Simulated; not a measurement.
# Zn2P2Ca, PBE: a self-consistent calculation at fixed positions

Program: an electronic-structure code (development build), plane waves with its own PAW datasets. The cell is strained, with displaced atoms. It was generated, and needn't be a real material.

## Input

Lengths are in Å, energies in eV and positions fractional. Keys for the starting density, mixing and convergence are left out.

```yaml
crystal:
  lattice:
    - [2.031665, 3.702714, -0.02941]
    - [-2.01105, 3.690812, -0.014008]
    - [-0.026075, -0.042437, 6.946273]
  atoms:
    - { symbol: Zn, position: [0.350126, 0.387329, 0.623742] }
    - { symbol: Zn, position: [0.666186, 0.624918, 0.356765] }
    - { symbol: P, position: [0.299948, 0.34195, 0.281486] }
    - { symbol: P, position: [0.599752, 0.691297, 0.71127] }
    - { symbol: Ca, position: [0.934671, 0.034431, 0.999236] }
kpoints:
  mp_grid: { grid: [5, 5, 3], shift: [0.5, 0.0, 0.5] }
magnetization:
  spin_polarized: false
scf:
  occupations: { method: fermi_dirac }
  lower_state_search: "off"
hamiltonian:
  pseudopotentials: { kind: paw }
  xc: pbe
basis:
  ecutwfc: 420
```

## Result

- Free energy: -9969.0321 eV per cell, -1993.8064 eV per atom (its zero depends on the PAW datasets)
- Energy extrapolated to zero smearing: -9969.0296 eV per cell
- Valence electrons: 44
- k-points at the start of the run: 38
- Spin: not polarised

Electrons near each atom are the smooth valence density's integral over a sphere (radii in Å: Zn 1.40, P 1.39, Ca 1.40). The spheres may overlap, only waves up to 11 Å⁻¹ are summed, and the values aren't ionic charges.

| Atom | Electrons |
|---|---|
| Zn 1 | 11.49 |
| Zn 2 | 11.38 |
| P 3 | 4.62 |
| P 4 | 4.68 |
| Ca 5 | 8.36 |

Long-wave Fourier components of the smooth valence density, as its integral over the cell times exp(-iG·r), in electrons:

| h k l | d, Å | Re | Im |
|---|---|---|---|
| 0 0 1 | 6.946 | -7.96 | -0.88 |
| 1 1 0 | 3.696 | 0.93 | 0.99 |
| 1 0 0 | 3.555 | -6.96 | 2.12 |
| 0 1 0 | 3.538 | -9.48 | -0.60 |
| 0 0 2 | 3.473 | -0.08 | -0.39 |
| 1 1 -1 | 3.280 | 17.2 | -1.76 |
| 1 1 1 | 3.247 | -0.97 | 2.49 |
| 1 0 -1 | 3.181 | 4.53 | 3.90 |
| 0 1 1 | 3.154 | 19.8 | -0.59 |
| 0 1 -1 | 3.152 | 9.27 | -1.74 |
| 1 0 1 | 3.149 | 19.8 | 1.65 |
| 1 1 -2 | 2.546 | -7.85 | 4.33 |
| 1 1 2 | 2.516 | 19.8 | 1.44 |
| 1 0 -2 | 2.500 | 18.0 | -0.39 |

This state isn't known to be the ground state.
